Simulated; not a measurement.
# Fe2O4H2, r2SCAN +U with spin-orbit coupling: a self-consistent calculation at fixed positions

Program: an electronic-structure code (development build), plane waves with its own PAW datasets. The cell is strained, with displaced atoms. It was generated, and needn't be a real material.

## Input

Lengths are in Å, energies in eV and positions fractional. Keys for the starting density, mixing and convergence are left out.

```yaml
crystal:
  lattice:
    - [-3.888608, -0.023053, -0.022378]
    - [0.017694, 0.01651, 3.082775]
    - [0.046107, 6.283019, 1.575136]
  atoms:
    - { symbol: Fe, position: [0.755257, 0.282009, 0.365827], spin: 4, spin_axis: [0.00712, 0.96996, 0.24317] }
    - { symbol: Fe, position: [0.211419, 0.707773, 0.629498], spin: -4, spin_axis: [0.00712, 0.96996, 0.24317] }
    - { symbol: O, position: [0.734836, 0.742791, 0.549925] }
    - { symbol: O, position: [0.262532, 0.290439, 0.452355] }
    - { symbol: O, position: [0.774765, 0.902469, 0.148986] }
    - { symbol: O, position: [0.247221, 0.12315, 0.8496] }
    - { symbol: H, position: [0.964937, 0.959822, 0.005666] }
    - { symbol: H, position: [0.474629, 0.962224, 0.99652] }
kpoints:
  mp_grid: { grid: [5, 6, 3], shift: [0.0, 0.0, 0.0] }
magnetization:
  noncollinear: true
  spin_orbit: true
scf:
  occupations: { method: gaussian, width: 0.0545 }
hamiltonian:
  pseudopotentials: { kind: paw_fr }
  xc: r2scan
  hubbard:
    projectors: all-electron-ortho-atomic
    sites: [{ species: Fe, l: d, u_eff: 6.15 }]
basis:
  ecutwfc: 500
```

## Result

- Free energy: -11270.1270 eV per cell, -1408.7659 eV per atom (its zero depends on the PAW datasets)
- Energy extrapolated to zero smearing: -11270.1270 eV per cell
- Valence electrons: 58
- k-points at the start of the run: 90
- Spin: spinor wavefunctions
- Total spin moment of the cell: about (0.0, 0.0, 0.0) μB

Electrons near each atom are the smooth valence density's integral over a sphere (radii in Å: Fe 1.40, O 0.95, H 0.66). The spheres may overlap, only waves up to 11 Å⁻¹ are summed, and the values aren't ionic charges. The spin moments are the program's own, under a smooth weight round each atom that overlaps its neighbours', so an atom can show some of a neighbour's spin and they needn't add up to the total.

| Atom | Electrons | Spin moment (x, y, z), μB |
|---|---|---|
| Fe 1 | 15.98 | 0.03, 4.05, 1.01 |
| Fe 2 | 15.99 | -0.03, -4.05, -1.01 |
| O 3 | 5.92 | 0.00, 0.18, 0.04 |
| O 4 | 5.90 | 0.00, -0.19, -0.05 |
| O 5 | 5.79 | 0.00, 0.34, 0.08 |
| O 6 | 5.73 | 0.00, -0.34, -0.09 |
| H 7 | 0.70 | 0.00, 0.03, 0.01 |
| H 8 | 0.57 | 0.00, -0.02, -0.01 |

Eigenvalues of the Hubbard occupation matrices (spin and orbital together):

- Fe 1 3d: 0.06 0.07 0.07 0.20 0.27 0.99 0.99 1.00 1.00 1.00
- Fe 2 3d: 0.06 0.07 0.07 0.22 0.25 0.99 0.99 1.00 1.00 1.00

Long-wave Fourier components of the smooth valence density, as the integral over the cell of the density times exp(-iG·r), in electrons:

| h k l | d, Å | Re | Im |
|---|---|---|---|
| 0 0 1 | 6.274 | -21.9 | -0.17 |
| 1 0 0 | 3.888 | 3.40 | 0.30 |
| 1 0 -1 | 3.323 | -22.6 | -1.04 |
| 1 0 1 | 3.288 | 20.7 | 1.19 |
| 0 0 2 | 3.137 | 3.95 | -0.20 |
| 0 1 1 | 3.001 | -4.10 | -0.86 |
| 0 1 0 | 2.986 | 1.44 | -0.36 |
| 0 1 2 | 2.494 | 26.8 | 0.72 |
| 0 1 -1 | 2.469 | 20.8 | 0.15 |
| 1 0 -2 | 2.456 | 6.55 | 1.98 |
| 1 0 2 | 2.428 | -8.33 | -3.06 |
| 1 -1 -1 | 2.392 | 5.69 | -0.01 |
| 1 -1 0 | 2.378 | -6.22 | -0.47 |
| 1 1 1 | 2.360 | -7.02 | -3.71 |

This state isn't known to be the ground state.
